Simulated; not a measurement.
# Hg2Br6Rb2, PBE: a self-consistent calculation at fixed positions

Program: an electronic-structure code (development build), plane waves with its own PAW datasets. The cell is a known structure type with other elements put in, then strained and with its atoms displaced. It was generated, and needn't be a real material.

## Input

Lengths are in Å, energies in eV and positions fractional. Keys for the starting density, mixing and convergence are left out.

```yaml
crystal:
  lattice:
    - [3.951754, 6.763113, 0.022503]
    - [-3.921254, 6.745504, -0.024291]
    - [0.039305, -0.000867, 6.506092]
  atoms:
    - { symbol: Hg, position: [0.036408, 0.977626, 0.057966] }
    - { symbol: Hg, position: [0.995687, 0.994714, 0.463067] }
    - { symbol: Br, position: [0.158123, 0.210892, 0.266075] }
    - { symbol: Br, position: [0.873789, 0.349287, 0.759081] }
    - { symbol: Br, position: [0.666272, 0.176088, 0.240609] }
    - { symbol: Br, position: [0.845038, 0.852195, 0.699955] }
    - { symbol: Br, position: [0.204189, 0.641929, 0.248126] }
    - { symbol: Br, position: [0.352822, 0.775605, 0.786325] }
    - { symbol: Rb, position: [0.304998, 0.390373, 0.72364] }
    - { symbol: Rb, position: [0.680365, 0.637109, 0.284785] }
kpoints:
  mp_grid: { grid: [3, 3, 3], shift: [0.5, 0.5, 0.5] }
magnetization:
  spin_polarized: false
scf:
  occupations: { method: fermi_dirac }
  lower_state_search: "off"
hamiltonian:
  pseudopotentials: { kind: paw }
  xc: pbe
basis:
  ecutwfc: 420
```

## Result

- Free energy: -50869.0595 eV per cell, -5086.9060 eV per atom (its zero depends on the PAW datasets)
- Energy extrapolated to zero smearing: -50869.0594 eV per cell
- Valence electrons: 100
- k-points at the start of the run: 14
- Spin: not polarised

Electrons near each atom are the smooth valence density's integral over a sphere (radii in Å: Hg 1.40, Br 1.40, Rb 1.40). The spheres may overlap, only waves up to 11 Å⁻¹ are summed, and the values aren't ionic charges.

| Atom | Electrons |
|---|---|
| Hg 1 | 18.51 |
| Hg 2 | 18.57 |
| Br 3 | 6.03 |
| Br 4 | 6.02 |
| Br 5 | 6.07 |
| Br 6 | 6.10 |
| Br 7 | 6.10 |
| Br 8 | 6.05 |
| Rb 9 | 7.44 |
| Rb 10 | 7.43 |

Long-wave Fourier components of the smooth valence density, as its integral over the cell times exp(-iG·r), in electrons:

| h k l | d, Å | Re | Im |
|---|---|---|---|
| 1 0 0 | 6.815 | 35.7 | -4.95 |
| 0 1 0 | 6.788 | 26.6 | 3.31 |
| 1 1 0 | 6.754 | 36.0 | 0.55 |
| 0 0 1 | 6.506 | -3.79 | -10.5 |
| 1 0 1 | 4.730 | 0.06 | -12.7 |
| 0 1 -1 | 4.722 | 0.36 | 11.0 |
| 1 1 -1 | 4.686 | 5.19 | 4.60 |
| 1 1 1 | 4.685 | -0.92 | -12.4 |
| 1 0 -1 | 4.682 | -3.82 | 1.77 |
| 0 1 1 | 4.673 | -0.43 | -8.72 |
| 1 -1 0 | 3.936 | 30.7 | 1.42 |
| 2 1 0 | 3.916 | 30.6 | -5.40 |
| 1 2 0 | 3.901 | 31.3 | 7.70 |
| 2 0 0 | 3.408 | 10.7 | -3.94 |

This state isn't known to be the ground state.
